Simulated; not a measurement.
# Ti2Sb2, LDA +U: a self-consistent calculation at fixed positions

Program: an electronic-structure code (development build), plane waves with its own PAW datasets. The cell is a known structure type with other elements put in, at an estimated volume. It was generated, and needn't be a real material.

## Input

Lengths are in Å, energies in eV and positions fractional. Keys for the starting density, mixing and convergence are left out.

```yaml
crystal:
  lattice:
    - [2.82245142, 2.82245142, 0.0]
    - [-2.82245142, 2.82245142, 0.0]
    - [0.0, 0.0, 5.64490284]
  symmetry: { detect: false, time_reversal: true }
  atoms:
    - { symbol: Ti, position: [0.0, 0.0, 0.0], spin: 1.0 }
    - { symbol: Ti, position: [0.5, 0.5, 0.5], spin: 1.0 }
    - { symbol: Sb, position: [0.0, 0.0, 0.5] }
    - { symbol: Sb, position: [0.5, 0.5, 0.0] }
kpoints:
  mp_grid: { grid: [5, 5, 3], shift: [0.0, 0.0, 0.5] }
magnetization:
  spin_polarized: true
scf:
  occupations: { method: gaussian, width: 0.0884 }
hamiltonian:
  pseudopotentials: { kind: paw }
  xc: lda
  hubbard:
    projectors: all-electron-ortho-atomic
    sites: [{ species: Ti, l: d, u_eff: 6.48 }]
basis:
  ecutwfc: 420
```

## Result

- Free energy: -17563.9982 eV per cell, -4390.9995 eV per atom (its zero depends on the PAW datasets)
- Energy extrapolated to zero smearing: -17563.9980 eV per cell
- Valence electrons: 54
- k-points at the start of the run: 38
- Spin: collinear
- Total spin moment of the cell: about 2.6 μB

Electrons near each atom are the smooth valence density's integral over a sphere (radii in Å: Ti 1.40, Sb 1.40). The spheres may overlap, only waves up to 11 Å⁻¹ are summed, and the values aren't ionic charges. The spin moments are the program's own, from other spheres that don't overlap.

| Atom | Electrons | Spin moment, μB |
|---|---|---|
| Ti 1 | 10.75 | 1.37 |
| Ti 2 | 10.75 | 1.37 |
| Sb 3 | 13.43 | -0.14 |
| Sb 4 | 13.43 | -0.14 |

Long-wave Fourier components of the smooth valence density, as the integral over the cell of the density times exp(-iG·r), in electrons:

| h k l | d, Å | Re | Im |
|---|---|---|---|
| 0 1 1 | 3.259 | -3.71 | 0.00 |
| 0 1 -1 | 3.259 | -3.71 | 0.00 |
| 1 0 1 | 3.259 | -3.71 | 0.00 |
| 1 0 -1 | 3.259 | -3.71 | 0.00 |
| 0 0 2 | 2.822 | 30.6 | 0.00 |
| 1 1 0 | 2.822 | 30.8 | 0.00 |
| 1 -1 0 | 2.822 | 30.8 | 0.00 |
| 1 1 1 | 2.525 | -0.11 | 0.00 |
| 1 1 -1 | 2.525 | -0.11 | 0.00 |
| 1 -1 1 | 2.525 | 0.11 | 0.00 |
| 1 -1 -1 | 2.525 | 0.11 | 0.00 |
| 0 2 0 | 1.996 | 21.3 | 0.00 |
| 1 1 2 | 1.996 | 21.3 | 0.00 |
| 1 1 -2 | 1.996 | 21.3 | 0.00 |

This state isn't known to be the ground state.
